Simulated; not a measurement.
# Pd4Pr2, PBE: a self-consistent calculation at fixed positions

Program: an electronic-structure code (development build), plane waves with its own PAW datasets. The cell is a known structure type with other elements put in, then strained and with its atoms displaced. It was generated, and needn't be a real material.

## Input

Lengths are in Å, energies in eV and positions fractional. Keys for the starting density, mixing and convergence are left out.

```yaml
crystal:
  lattice:
    - [0.004702, 3.896281, 3.998191]
    - [4.09633, -0.04371, 4.046603]
    - [3.98703, 3.835393, 0.06559]
  atoms:
    - { symbol: Pd, position: [0.639434, 0.638801, 0.668] }
    - { symbol: Pd, position: [0.148712, 0.656842, 0.599641] }
    - { symbol: Pd, position: [0.71997, 0.560765, 0.103879] }
    - { symbol: Pd, position: [0.632635, 0.117643, 0.640125] }
    - { symbol: Pr, position: [0.996835, 0.969892, 0.004702] }
    - { symbol: Pr, position: [0.217901, 0.22827, 0.293903] }
kpoints:
  mp_grid: { grid: [4, 4, 4], shift: [0.0, 0.5, 0.5] }
magnetization:
  spin_polarized: false
scf:
  occupations: { method: fermi_dirac }
  lower_state_search: "off"
hamiltonian:
  pseudopotentials: { kind: paw }
  xc: pbe
basis:
  ecutwfc: 420
```

## Result

- Free energy: -41763.0534 eV per cell, -6960.5089 eV per atom (its zero depends on the PAW datasets)
- Energy extrapolated to zero smearing: -41762.5864 eV per cell
- Valence electrons: 98
- k-points at the start of the run: 32
- Spin: not polarised

Electrons near each atom are the smooth valence density's integral over a sphere (radii in Å: Pd 1.40, Pr 1.40). The spheres may overlap, only waves up to 11 Å⁻¹ are summed, and the values aren't ionic charges.

| Atom | Electrons |
|---|---|
| Pd 1 | 17.33 |
| Pd 2 | 17.29 |
| Pd 3 | 17.38 |
| Pd 4 | 17.27 |
| Pr 5 | 10.44 |
| Pr 6 | 10.47 |

Long-wave Fourier components of the smooth valence density, as its integral over the cell times exp(-iG·r), in electrons:

| h k l | d, Å | Re | Im |
|---|---|---|---|
| 0 1 0 | 4.661 | -10.8 | 12.3 |
| 1 1 1 | 4.593 | -12.9 | -12.4 |
| 1 0 0 | 4.589 | -2.96 | 16.7 |
| 0 0 1 | 4.495 | -10.7 | 15.4 |
| 0 1 1 | 4.037 | -12.0 | 1.26 |
| 1 1 0 | 3.988 | -0.03 | -1.36 |
| 1 0 1 | 3.887 | -0.76 | 0.05 |
| 1 2 1 | 2.878 | 10.1 | 8.74 |
| 1 -1 0 | 2.838 | 5.08 | -9.46 |
| 1 0 -1 | 2.798 | 12.6 | 15.7 |
| 2 1 1 | 2.790 | 9.46 | 3.28 |
| 0 1 -1 | 2.777 | 8.93 | -3.29 |
| 1 1 2 | 2.764 | 12.1 | 3.67 |
| 0 2 1 | 2.460 | 29.5 | 11.0 |

This state isn't known to be the ground state.
